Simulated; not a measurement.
# FeSnAg2S4, r2SCAN: a self-consistent calculation at fixed positions

Program: an electronic-structure code (development build), plane waves with its own PAW datasets. The cell is strained, with displaced atoms. It was generated, and needn't be a real material.

## Input

Lengths are in Å, energies in eV and positions fractional. Keys for the starting density, mixing and convergence are left out.

```yaml
crystal:
  lattice:
    - [-0.056346, 5.794459, 0.272371]
    - [5.60322, -0.056346, -0.07662]
    - [2.846586, 2.609023, -5.480848]
  atoms:
    - { symbol: Fe, position: [0.992645, 0.013904, 0.977616] }
    - { symbol: Sn, position: [0.5212, 0.487769, 0.00098] }
    - { symbol: Ag, position: [0.225326, 0.771392, 0.508633] }
    - { symbol: Ag, position: [0.734316, 0.247913, 0.48355] }
    - { symbol: S, position: [0.351876, 0.369105, 0.753358] }
    - { symbol: S, position: [0.62051, 0.097633, 0.289102] }
    - { symbol: S, position: [0.920247, 0.860241, 0.718061] }
    - { symbol: S, position: [0.12632, 0.645635, 0.247268] }
kpoints:
  mp_grid: { grid: [4, 4, 3], shift: [0.5, 0.5, 0.0] }
magnetization:
  spin_polarized: false
scf:
  occupations: { method: fermi_dirac, width: 0.0449 }
  lower_state_search: "off"
hamiltonian:
  pseudopotentials: { kind: paw }
  xc: r2scan
basis:
  ecutwfc: 500
```

## Result

- Free energy: -29353.7490 eV per cell, -3669.2186 eV per atom (its zero depends on the PAW datasets)
- Energy extrapolated to zero smearing: -29353.7350 eV per cell
- Valence electrons: 92
- k-points at the start of the run: 24
- Spin: not polarised

Electrons near each atom are the smooth valence density's integral over a sphere (radii in Å: Fe 1.40, Sn 1.40, Ag 1.40, S 1.32). The spheres may overlap, only waves up to 11 Å⁻¹ are summed, and the values aren't ionic charges.

| Atom | Electrons |
|---|---|
| Fe 1 | 15.25 |
| Sn 2 | 12.16 |
| Ag 3 | 18.55 |
| Ag 4 | 18.32 |
| S 5 | 5.37 |
| S 6 | 5.66 |
| S 7 | 5.65 |
| S 8 | 5.30 |

Long-wave Fourier components of the smooth valence density, as its integral over the cell times exp(-iG·r), in electrons:

| h k l | d, Å | Re | Im |
|---|---|---|---|
| 0 0 1 | 5.559 | -9.46 | 1.14 |
| 1 0 0 | 5.332 | 5.01 | 0.56 |
| 0 1 1 | 5.054 | -2.68 | -0.92 |
| 0 1 0 | 4.952 | 6.01 | -1.06 |
| 1 0 1 | 4.940 | 5.69 | 4.13 |
| 1 -1 0 | 4.057 | -6.92 | -6.91 |
| 1 1 1 | 3.985 | -6.70 | -3.32 |
| 1 -1 -1 | 3.416 | 46.8 | -9.79 |
| 1 1 0 | 3.312 | 47.4 | 12.9 |
| 1 0 -1 | 3.260 | -0.45 | -2.09 |
| 1 1 2 | 3.170 | 45.2 | -6.08 |
| 1 -1 1 | 3.154 | 45.9 | 18.0 |
| 0 1 2 | 3.127 | 10.7 | 1.28 |
| 0 1 -1 | 3.055 | 1.75 | -2.66 |

This state isn't known to be the ground state.
